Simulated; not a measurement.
# Ni3O3As3, PBE: a self-consistent calculation at fixed positions

Program: an electronic-structure code (development build), plane waves with its own PAW datasets. The cell is a known structure type with other elements put in, at an estimated volume. It was generated, and needn't be a real material.

## Input

Lengths are in Å, energies in eV and positions fractional. Keys for the starting density, mixing and convergence are left out.

```yaml
crystal:
  lattice:
    - [5.811031, 0.0, 0.0]
    - [-2.905516, 5.032503, 0.0]
    - [0.0, 0.0, 3.479762]
  atoms:
    - { symbol: Ni, position: [0.2515, 0.0, 0.0] }
    - { symbol: Ni, position: [0.7485, 0.7485, 0.0] }
    - { symbol: Ni, position: [0.0, 0.2515, 0.0] }
    - { symbol: O, position: [0.5729, 0.0, 0.5] }
    - { symbol: O, position: [0.4271, 0.4271, 0.5] }
    - { symbol: O, position: [0.0, 0.5729, 0.5] }
    - { symbol: As, position: [0.0, 0.0, 0.5] }
    - { symbol: As, position: [0.3333, 0.6667, 0.0] }
    - { symbol: As, position: [0.6667, 0.3333, 0.0] }
kpoints:
  mp_grid: { grid: [4, 4, 5], shift: [0.0, 0.0, 0.0] }
magnetization:
  spin_polarized: false
scf:
  occupations: { method: fermi_dirac }
  lower_state_search: "off"
hamiltonian:
  pseudopotentials: { kind: paw }
  xc: pbe
basis:
  ecutwfc: 420
```

## Result

- Free energy: -33780.2925 eV per cell, -3753.3658 eV per atom (its zero depends on the PAW datasets)
- Energy extrapolated to zero smearing: -33780.1975 eV per cell
- Valence electrons: 117
- k-points at the start of the run: 21
- Spin: not polarised

Electrons near each atom are the smooth valence density's integral over a sphere (radii in Å: Ni 1.38, O 0.95, As 1.40). The spheres may overlap, only waves up to 11 Å⁻¹ are summed, and the values aren't ionic charges.

| Atom | Electrons |
|---|---|
| Ni 1 | 18.21 |
| Ni 2 | 18.21 |
| Ni 3 | 18.21 |
| O 4 | 5.46 |
| O 5 | 5.46 |
| O 6 | 5.46 |
| As 7 | 14.57 |
| As 8 | 14.19 |
| As 9 | 14.19 |

Long-wave Fourier components of the smooth valence density, as its integral over the cell times exp(-iG·r), in electrons:

| h k l | d, Å | Re | Im |
|---|---|---|---|
| 0 1 0 | 5.032 | 11.6 | 0.00 |
| 1 0 0 | 5.032 | 11.6 | 0.00 |
| 1 -1 0 | 5.032 | 11.5 | 0.00 |
| 0 0 1 | 3.480 | 40.0 | 0.00 |
| 1 1 0 | 2.905 | 10.4 | -19.8 |
| 1 -2 0 | 2.905 | 10.4 | -19.8 |
| 2 -1 0 | 2.905 | 10.4 | 19.8 |
| 0 1 1 | 2.862 | -2.89 | 0.00 |
| 0 1 -1 | 2.862 | -2.89 | 0.00 |
| 1 0 1 | 2.862 | -2.89 | 0.00 |
| 1 0 -1 | 2.862 | -2.89 | 0.00 |
| 1 -1 1 | 2.862 | -2.90 | 0.00 |
| 1 -1 -1 | 2.862 | -2.90 | 0.00 |
| 0 2 0 | 2.516 | -3.75 | 0.00 |

This state isn't known to be the ground state.
